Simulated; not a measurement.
# HoAs, HSE06: a self-consistent calculation at fixed positions

Program: an electronic-structure code (development build), plane waves with its own PAW datasets. The cell is a known structure type with other elements put in, at an estimated volume. It was generated, and needn't be a real material.

## Input

Lengths are in Å, energies in eV and positions fractional. Keys for the starting density, mixing and convergence are left out.

```yaml
crystal:
  lattice:
    - [0.0, 2.917835, 2.917835]
    - [2.917835, 0.0, 2.917835]
    - [2.917835, 2.917835, 0.0]
  atoms:
    - { symbol: Ho, position: [0.5, 0.5, 0.5] }
    - { symbol: As, position: [0.0, 0.0, 0.0] }
kpoints:
  mp_grid: { grid: [3, 3, 3], shift: [0, 0, 0] }
magnetization:
  spin_polarized: false
scf:
  occupations: { method: fermi_dirac }
hamiltonian:
  pseudopotentials: { kind: paw }
  xc: hse06
basis:
  ecutwfc: 420
```

## Result

The hybrid ran on the mesh above. Its free energy and density were then corrected to a 5×5×5 mesh, by adding the change that a PBE run showed between the two meshes.

- Free energy: -16175.1935 eV per cell, -8087.5968 eV per atom (its zero depends on the PAW datasets)
- Valence electrons: 36
- Spin: not polarised

Electrons near each atom are the smooth valence density's integral over a sphere (radii in Å: Ho 1.40, As 1.40). The spheres may overlap, only waves up to 11 Å⁻¹ are summed, and the values aren't ionic charges.

| Atom | Electrons |
|---|---|
| Ho 1 | 18.74 |
| As 2 | 14.28 |

Long-wave Fourier components of the smooth valence density, as its integral over the cell times exp(-iG·r), in electrons:

| h k l | d, Å | Re | Im |
|---|---|---|---|
| 0 0 1 | 3.369 | -3.53 | 0.00 |
| 0 1 0 | 3.369 | -3.53 | 0.00 |
| 1 0 0 | 3.369 | -3.53 | 0.00 |
| 1 1 1 | 3.369 | -3.53 | 0.00 |
| 0 1 1 | 2.918 | 23.1 | 0.00 |
| 1 0 1 | 2.918 | 23.1 | 0.00 |
| 1 1 0 | 2.918 | 23.1 | 0.00 |
| 0 1 -1 | 2.063 | 17.0 | 0.00 |
| 1 0 -1 | 2.063 | 17.0 | 0.00 |
| 1 1 2 | 2.063 | 17.0 | 0.00 |
| 1 2 1 | 2.063 | 17.0 | 0.00 |
| 1 -1 0 | 2.063 | 17.0 | 0.00 |
| 2 1 1 | 2.063 | 17.0 | 0.00 |
| 0 1 2 | 1.760 | -1.72 | 0.00 |

A later search on this cell and these settings reached a lower state, so the state above isn't the ground state.
